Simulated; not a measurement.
# YRu2Ge2, r2SCAN: a self-consistent calculation at fixed positions

Program: an electronic-structure code (development build), plane waves with its own PAW datasets. The cell matches entry 1538035 of the Crystallography Open Database, at 0.984 times its volume per atom.

## Input

Lengths are in Å, energies in eV and positions fractional. Keys for the starting density, mixing and convergence are left out.

```yaml
crystal:
  lattice:
    - [0.0, 4.201753, 0.0]
    - [4.201753, 0.0, 0.0]
    - [2.100877, 2.100877, -4.891438]
  atoms:
    - { symbol: "Y", position: [0.0, 0.0, 0.0] }
    - { symbol: Ru, position: [0.75, 0.25, 0.5] }
    - { symbol: Ru, position: [0.25, 0.75, 0.5] }
    - { symbol: Ge, position: [0.371, 0.371, 0.258] }
    - { symbol: Ge, position: [0.629, 0.629, 0.742] }
kpoints:
  mp_grid: { grid: [5, 5, 4], shift: [0.5, 0.5, 0.0] }
magnetization:
  spin_polarized: false
scf:
  occupations: { method: gaussian, width: 0.0175 }
  lower_state_search: "off"
hamiltonian:
  pseudopotentials: { kind: paw }
  xc: r2scan
basis:
  ecutwfc: 500
```

## Result

- Free energy: -24250.4841 eV per cell, -4850.0968 eV per atom (its zero depends on the PAW datasets)
- Energy extrapolated to zero smearing: -24250.4836 eV per cell
- Valence electrons: 71
- k-points at the start of the run: 33
- Spin: not polarised

Electrons near each atom are the smooth valence density's integral over a sphere (radii in Å: Y 1.40, Ru 1.40, Ge 1.40). The spheres may overlap, only waves up to 11 Å⁻¹ are summed, and the values aren't ionic charges.

| Atom | Electrons |
|---|---|
| Y 1 | 8.77 |
| Ru 2 | 15.49 |
| Ru 3 | 15.49 |
| Ge 4 | 13.62 |
| Ge 5 | 13.62 |

Long-wave Fourier components of the smooth valence density, as its integral over the cell times exp(-iG·r), in electrons:

| h k l | d, Å | Re | Im |
|---|---|---|---|
| 0 0 1 | 4.891 | -19.6 | 0.00 |
| 0 1 0 | 3.861 | -8.45 | 0.00 |
| 1 0 0 | 3.861 | -8.45 | 0.00 |
| 0 1 1 | 3.861 | -8.45 | 0.00 |
| 1 0 1 | 3.861 | -8.45 | 0.00 |
| 1 1 1 | 2.971 | 5.18 | 0.00 |
| 1 -1 0 | 2.971 | 5.18 | 0.00 |
| 0 1 -1 | 2.576 | 17.6 | 0.00 |
| 1 0 -1 | 2.576 | 17.6 | 0.00 |
| 0 1 2 | 2.576 | 17.6 | 0.00 |
| 1 0 2 | 2.576 | 17.6 | 0.00 |
| 1 1 0 | 2.539 | 19.6 | 0.00 |
| 1 1 2 | 2.539 | 19.6 | 0.00 |
| 1 -1 1 | 2.539 | 19.6 | 0.00 |

This state isn't known to be the ground state.
